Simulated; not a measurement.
# Ni4S8, PBE: a self-consistent calculation at fixed positions

Program: an electronic-structure code (development build), plane waves with its own PAW datasets. The cell is strained, with displaced atoms. It was generated, and needn't be a real material.

## Input

Lengths are in Å, energies in eV and positions fractional. Keys for the starting density, mixing and convergence are left out.

```yaml
crystal:
  lattice:
    - [5.707681, -0.114523, 0.102921]
    - [-0.114523, 5.499858, 0.170009]
    - [0.102921, 0.170009, 5.477224]
  atoms:
    - { symbol: Ni, position: [0.98824, 0.014727, 0.04946] }
    - { symbol: Ni, position: [0.529536, 0.980095, 0.491592] }
    - { symbol: Ni, position: [0.528879, 0.53184, 0.972936] }
    - { symbol: Ni, position: [0.040788, 0.478931, 0.482531] }
    - { symbol: S, position: [0.37342, 0.384797, 0.364598] }
    - { symbol: S, position: [0.13175, 0.635691, 0.941758] }
    - { symbol: S, position: [0.886416, 0.091584, 0.629361] }
    - { symbol: S, position: [0.585946, 0.876151, 0.127358] }
    - { symbol: S, position: [0.599576, 0.582191, 0.551632] }
    - { symbol: S, position: [0.87032, 0.428351, 0.136556] }
    - { symbol: S, position: [0.10904, 0.881771, 0.420045] }
    - { symbol: S, position: [0.380047, 0.106425, 0.899818] }
kpoints:
  mp_grid: { grid: [3, 4, 4], shift: [0.5, 0.5, 0.0] }
magnetization:
  spin_polarized: false
scf:
  occupations: { method: fermi_dirac }
  lower_state_search: "off"
hamiltonian:
  pseudopotentials: { kind: paw }
  xc: pbe
basis:
  ecutwfc: 420
```

## Result

- Free energy: -30576.0520 eV per cell, -2548.0043 eV per atom (its zero depends on the PAW datasets)
- Energy extrapolated to zero smearing: -30575.9145 eV per cell
- Valence electrons: 120
- k-points at the start of the run: 24
- Spin: not polarised

Electrons near each atom are the smooth valence density's integral over a sphere (radii in Å: Ni 1.38, S 1.32). The spheres may overlap, only waves up to 11 Å⁻¹ are summed, and the values aren't ionic charges.

| Atom | Electrons |
|---|---|
| Ni 1 | 17.80 |
| Ni 2 | 17.98 |
| Ni 3 | 18.04 |
| Ni 4 | 18.10 |
| S 5 | 5.73 |
| S 6 | 5.47 |
| S 7 | 5.50 |
| S 8 | 5.68 |
| S 9 | 5.63 |
| S 10 | 5.62 |
| S 11 | 5.54 |
| S 12 | 5.41 |

Long-wave Fourier components of the smooth valence density, as its integral over the cell times exp(-iG·r), in electrons:

| h k l | d, Å | Re | Im |
|---|---|---|---|
| 1 0 0 | 5.701 | -0.97 | 1.70 |
| 0 1 0 | 5.488 | -0.21 | 3.31 |
| 0 0 1 | 5.466 | -1.25 | -8.17 |
| 1 -1 0 | 4.041 | 1.94 | 11.5 |
| 1 0 1 | 4.024 | -0.36 | -3.34 |
| 0 1 1 | 4.001 | -0.10 | -0.53 |
| 1 1 0 | 3.872 | 0.11 | -3.08 |
| 1 0 -1 | 3.871 | -0.17 | 10.0 |
| 0 1 -1 | 3.756 | -0.39 | 5.18 |
| 1 -1 -1 | 3.279 | 41.4 | -8.23 |
| 1 1 1 | 3.271 | 44.4 | -5.35 |
| 1 -1 1 | 3.220 | 43.9 | -6.79 |
| 1 1 -1 | 3.059 | 43.1 | -9.49 |
| 2 0 0 | 2.850 | 51.8 | -13.7 |

This state isn't known to be the ground state.
